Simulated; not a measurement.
# Tb2O4Mn2, PBE +U: a self-consistent calculation at fixed positions

Program: an electronic-structure code (development build), plane waves with its own PAW datasets. The cell is a known structure type with other elements put in, at an estimated volume. It was generated, and needn't be a real material.

## Input

Lengths are in Å, energies in eV and positions fractional. Keys for the starting density, mixing and convergence are left out.

```yaml
crystal:
  lattice:
    - [1.804313, 3.125158, 0.0]
    - [-1.804313, 3.125158, 0.0]
    - [0.0, 0.0, 11.628329]
  symmetry: { detect: false, time_reversal: true }
  atoms:
    - { symbol: Tb, position: [0.0, 0.0, 0.0], spin: 6.0 }
    - { symbol: Tb, position: [0.0, 0.0, 0.5], spin: 6.0 }
    - { symbol: O, position: [0.3333, 0.3334, 0.0905] }
    - { symbol: O, position: [0.6666, 0.6667, 0.5905] }
    - { symbol: O, position: [0.3333, 0.3334, 0.4095] }
    - { symbol: O, position: [0.6667, 0.6667, 0.9095] }
    - { symbol: Mn, position: [0.3333, 0.3334, 0.25], spin: 4.5 }
    - { symbol: Mn, position: [0.6666, 0.6667, 0.75], spin: 4.5 }
kpoints:
  mp_grid: { grid: [6, 6, 2], shift: [0.0, 0.0, 0.5] }
magnetization:
  spin_polarized: true
scf:
  occupations: { method: fermi_dirac, width: 0.0405 }
  lower_state_search: standard
hamiltonian:
  pseudopotentials: { kind: paw }
  xc: pbe
  hubbard:
    projectors: all-electron-ortho-atomic
    sites:
      - { species: Mn, l: d, u_eff: 4.32 }
      - { species: Tb, l: f, u_eff: 5.55 }
      - { species: O, l: p, u_eff: 0.0 }
    v: [{ species: [Mn, O], l: [d, p], v: 1.1, r_cut: 2.226 }]
basis:
  ecutwfc: 420
```

## Result

- Free energy: -29960.7938 eV per cell, -3745.0992 eV per atom (its zero depends on the PAW datasets)
- Energy extrapolated to zero smearing: -29960.7932 eV per cell
- Valence electrons: 92
- k-points at the start of the run: 36
- Spin: collinear
- Total spin moment of the cell: about 0.0 μB

Electrons near each atom are the smooth valence density's integral over a sphere (radii in Å: Tb 1.40, O 0.95, Mn 1.40). The spheres may overlap, only waves up to 11 Å⁻¹ are summed, and the values aren't ionic charges. The spin moments are the program's own, from other spheres that don't overlap.

| Atom | Electrons | Spin moment, μB |
|---|---|---|
| Tb 1 | 16.78 | -5.90 |
| Tb 2 | 16.78 | 5.90 |
| O 3 | 5.75 | 0.01 |
| O 4 | 5.76 | -0.01 |
| O 5 | 5.75 | -0.01 |
| O 6 | 5.75 | 0.01 |
| Mn 7 | 14.59 | 3.44 |
| Mn 8 | 14.59 | -3.44 |

Long-wave Fourier components of the smooth valence density, as its integral over the cell times exp(-iG·r), in electrons:

| h k l | d, Å | Re | Im |
|---|---|---|---|
| 0 0 2 | 5.814 | 14.9 | -0.01 |
| 0 1 0 | 3.125 | 3.97 | 0.01 |
| 1 0 0 | 3.125 | 3.97 | -0.01 |
| 1 1 0 | 3.125 | 3.98 | 0.00 |
| 0 1 1 | 3.018 | -26.4 | 0.01 |
| 0 1 -1 | 3.018 | 26.4 | -0.01 |
| 1 0 1 | 3.018 | -26.4 | -0.01 |
| 1 0 -1 | 3.018 | 26.4 | 0.01 |
| 1 1 1 | 3.018 | 26.4 | 0.00 |
| 1 1 -1 | 3.018 | -26.4 | 0.00 |
| 0 0 4 | 2.907 | 31.4 | 0.00 |
| 0 1 2 | 2.753 | 27.6 | 0.00 |
| 0 1 -2 | 2.753 | 27.6 | 0.00 |
| 1 0 2 | 2.753 | 27.6 | 0.00 |

A later search on this cell and these settings reached a lower state, so the state above isn't the ground state. An open f shell has many self-consistent states, and a run often ends in a higher one.
